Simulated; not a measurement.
# LiCoO2, a composed functional: a self-consistent calculation at fixed positions

Program: an electronic-structure code (development build), plane waves with its own PAW datasets. The cell matches entry 1550397 of the Crystallography Open Database, at 0.999 times its volume per atom.

## Input

Lengths are in Å, energies in eV and positions fractional. Keys for the starting density, mixing and convergence are left out.

```yaml
crystal:
  lattice:
    - [1.408665, 2.439877, 0.0]
    - [-1.408665, 2.439877, 0.0]
    - [0.0, -1.626585, 4.686854]
  atoms:
    - { symbol: Li, position: [0.5, 0.5, 0.5], spin: 0.0 }
    - { symbol: Co, position: [0.0, 0.0, 0.0], spin: 3.0 }
    - { symbol: O, position: [0.2592, 0.2592, 0.7776], spin: 0.0 }
    - { symbol: O, position: [0.7408, 0.7408, 0.2224], spin: 0.0 }
kpoints:
  mp_grid: { grid: [5, 5, 2], shift: [0, 0, 0] }
magnetization:
  spin_polarized: true
scf:
  occupations: { method: fermi_dirac, width: 0.0183 }
hamiltonian:
  pseudopotentials: { kind: paw }
  xc:
    exchange: pbe
    correlation: pbe
    exx: { coeff: 0.166, omega: 0.246 }
basis:
  ecutwfc: 420
```

## Result

The hybrid ran on the mesh above. Its free energy and density were then corrected to a 7×7×4 mesh, by adding the change that a PBE run showed between the two meshes.

- Free energy: -6465.5402 eV per cell, -1616.3850 eV per atom (its zero depends on the PAW datasets)
- Valence electrons: 32
- k-points at the start of the run: 18
- Spin: collinear, with every site's spin moment under 0.01 μB

Electrons near each atom are the smooth valence density's integral over a sphere (radii in Å: Li 1.40, Co 1.39, O 0.95). The spheres may overlap, only waves up to 11 Å⁻¹ are summed, and the values aren't ionic charges.

| Atom | Electrons |
|---|---|
| Li 1 | 3.44 |
| Co 2 | 17.77 |
| O 3 | 5.76 |
| O 4 | 5.76 |

Long-wave Fourier components of the smooth valence density, as its integral over the cell times exp(-iG·r), in electrons:

| h k l | d, Å | Re | Im |
|---|---|---|---|
| 0 0 1 | 4.687 | 14.2 | 0.00 |
| 0 1 0 | 2.404 | 8.90 | 0.00 |
| 1 0 0 | 2.404 | 8.90 | 0.00 |
| 1 1 -1 | 2.404 | 8.90 | 0.00 |
| 0 0 2 | 2.343 | 5.54 | 0.00 |
| 0 1 -1 | 2.305 | 5.13 | 0.00 |
| 1 0 -1 | 2.305 | 5.13 | 0.00 |
| 1 1 0 | 2.305 | 5.13 | 0.00 |
| 1 1 -2 | 2.004 | 17.0 | 0.00 |
| 0 1 1 | 2.004 | 17.0 | 0.00 |
| 1 0 1 | 2.004 | 17.0 | 0.00 |
| 1 1 1 | 1.843 | 5.98 | 0.00 |
| 0 1 -2 | 1.843 | 5.98 | 0.00 |
| 1 0 -2 | 1.843 | 5.98 | 0.00 |

This state isn't known to be the ground state.
